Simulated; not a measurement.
# I6Ti2, r2SCAN: a self-consistent calculation at fixed positions

Program: an electronic-structure code (development build), plane waves with its own PAW datasets. The cell matches entry 1528315 of the Crystallography Open Database, at 1.028 times its volume per atom.

## Input

Lengths are in Å, energies in eV and positions fractional. Keys for the starting density, mixing and convergence are left out.

```yaml
crystal:
  lattice:
    - [7.207364, 0.0, 0.0]
    - [-3.603682, 6.241764, 0.0]
    - [0.0, 0.0, 6.57015]
  atoms:
    - { symbol: I, position: [0.31705, 0.0, 0.25] }
    - { symbol: I, position: [0.31705, 0.31705, 0.75] }
    - { symbol: I, position: [0.0, 0.31705, 0.25] }
    - { symbol: I, position: [0.68295, 0.0, 0.75] }
    - { symbol: I, position: [0.68295, 0.68295, 0.25] }
    - { symbol: I, position: [0.0, 0.68295, 0.75] }
    - { symbol: Ti, position: [0.0, 0.0, 0.0] }
    - { symbol: Ti, position: [0.0, 0.0, 0.5] }
kpoints:
  mp_grid: { grid: [3, 3, 3], shift: [0.0, 0.0, 0.0] }
magnetization:
  spin_polarized: false
scf:
  occupations: { method: fermi_dirac }
  lower_state_search: "off"
hamiltonian:
  pseudopotentials: { kind: paw }
  xc: r2scan
basis:
  ecutwfc: 500
```

## Result

- Free energy: -50184.3683 eV per cell, -6273.0460 eV per atom (its zero depends on the PAW datasets)
- Energy extrapolated to zero smearing: -50184.2828 eV per cell
- Valence electrons: 126
- k-points at the start of the run: 6
- Spin: not polarised

Electrons near each atom are the smooth valence density's integral over a sphere (radii in Å: I 1.40, Ti 1.40). The spheres may overlap, only waves up to 11 Å⁻¹ are summed, and the values aren't ionic charges.

| Atom | Electrons |
|---|---|
| I 1 | 15.12 |
| I 2 | 15.12 |
| I 3 | 15.12 |
| I 4 | 15.12 |
| I 5 | 15.12 |
| I 6 | 15.12 |
| Ti 7 | 10.65 |
| Ti 8 | 10.65 |

Long-wave Fourier components of the smooth valence density, as its integral over the cell times exp(-iG·r), in electrons:

| h k l | d, Å | Re | Im |
|---|---|---|---|
| 1 0 0 | 6.242 | 26.0 | 0.00 |
| 1 -1 0 | 6.242 | 26.0 | 0.00 |
| 0 1 0 | 6.242 | 26.0 | 0.00 |
| 2 -1 0 | 3.604 | -18.0 | 0.00 |
| 1 1 0 | 3.604 | -18.0 | 0.00 |
| 1 -2 0 | 3.604 | -18.0 | 0.00 |
| 0 0 2 | 3.285 | -50.2 | 0.00 |
| 2 -1 1 | 3.160 | 54.2 | 0.00 |
| 2 -1 -1 | 3.160 | -54.2 | 0.00 |
| 1 1 1 | 3.160 | -54.2 | 0.00 |
| 1 1 -1 | 3.160 | 54.2 | 0.00 |
| 1 -2 1 | 3.160 | -54.2 | 0.00 |
| 1 -2 -1 | 3.160 | 54.2 | 0.00 |
| 2 0 0 | 3.121 | 7.68 | 0.00 |

This state isn't known to be the ground state.
